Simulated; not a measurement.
# Sr2Cs2Se6Zn2, PBE: a self-consistent calculation at fixed positions

Program: an electronic-structure code (development build), plane waves with its own PAW datasets. The cell is a known structure type with other elements put in, then strained and with its atoms displaced. It was generated, and needn't be a real material.

## Input

Lengths are in Å, energies in eV and positions fractional. Keys for the starting density, mixing and convergence are left out.

```yaml
crystal:
  lattice:
    - [4.214084, -0.008181, -0.01025]
    - [2.122849, -8.134185, 0.008601]
    - [0.027113, 0.018792, -11.052284]
  atoms:
    - { symbol: Sr, position: [0.014059, 0.983041, 0.016336] }
    - { symbol: Sr, position: [0.01913, 0.006531, 0.485095] }
    - { symbol: Cs, position: [0.733835, 0.513651, 0.745353] }
    - { symbol: Cs, position: [0.141635, 0.493305, 0.248883] }
    - { symbol: Se, position: [0.391097, 0.245275, 0.930065] }
    - { symbol: Se, position: [0.641142, 0.749879, 0.438884] }
    - { symbol: Se, position: [0.61236, 0.758474, 0.086265] }
    - { symbol: Se, position: [0.415613, 0.219265, 0.550069] }
    - { symbol: Se, position: [0.019831, 0.890002, 0.760681] }
    - { symbol: Se, position: [0.910116, 0.102076, 0.253917] }
    - { symbol: Zn, position: [0.442382, 0.118787, 0.754121] }
    - { symbol: Zn, position: [0.538965, 0.914263, 0.257661] }
kpoints:
  mp_grid: { grid: [5, 3, 2], shift: [0.0, 0.5, 0.0] }
magnetization:
  spin_polarized: false
scf:
  occupations: { method: fermi_dirac }
  lower_state_search: "off"
hamiltonian:
  pseudopotentials: { kind: paw }
  xc: pbe
basis:
  ecutwfc: 420
```

## Result

- Free energy: -57894.5314 eV per cell, -4824.5443 eV per atom (its zero depends on the PAW datasets)
- Energy extrapolated to zero smearing: -57894.3944 eV per cell
- Valence electrons: 158
- k-points at the start of the run: 16
- Spin: not polarised

Electrons near each atom are the smooth valence density's integral over a sphere (radii in Å: Sr 1.40, Cs 1.40, Se 1.40, Zn 1.40). The spheres may overlap, only waves up to 11 Å⁻¹ are summed, and the values aren't ionic charges.

| Atom | Electrons |
|---|---|
| Sr 1 | 8.16 |
| Sr 2 | 8.23 |
| Cs 3 | 6.71 |
| Cs 4 | 6.70 |
| Se 5 | 15.09 |
| Se 6 | 15.00 |
| Se 7 | 15.16 |
| Se 8 | 15.08 |
| Se 9 | 14.93 |
| Se 10 | 15.15 |
| Zn 11 | 11.40 |
| Zn 12 | 11.48 |

Long-wave Fourier components of the smooth valence density, as its integral over the cell times exp(-iG·r), in electrons:

| h k l | d, Å | Re | Im |
|---|---|---|---|
| 0 0 1 | 11.052 | -1.61 | -4.27 |
| 0 1 0 | 8.130 | 48.3 | -0.09 |
| 0 1 -1 | 6.560 | -19.2 | 3.66 |
| 0 1 1 | 6.538 | 16.6 | -1.77 |
| 0 0 2 | 5.526 | -9.38 | 3.44 |
| 0 1 -2 | 4.577 | -14.7 | -3.42 |
| 0 1 2 | 4.563 | -5.80 | -0.33 |
| 1 1 0 | 4.083 | -20.9 | 6.56 |
| 1 0 0 | 4.075 | -18.7 | 7.65 |
| 0 2 0 | 4.065 | -17.3 | -4.63 |
| 1 1 1 | 3.835 | -18.1 | 3.27 |
| 1 0 1 | 3.831 | 20.5 | -5.48 |
| 1 1 -1 | 3.825 | 23.5 | -1.09 |
| 0 2 -1 | 3.819 | 3.27 | 11.2 |

This state isn't known to be the ground state.
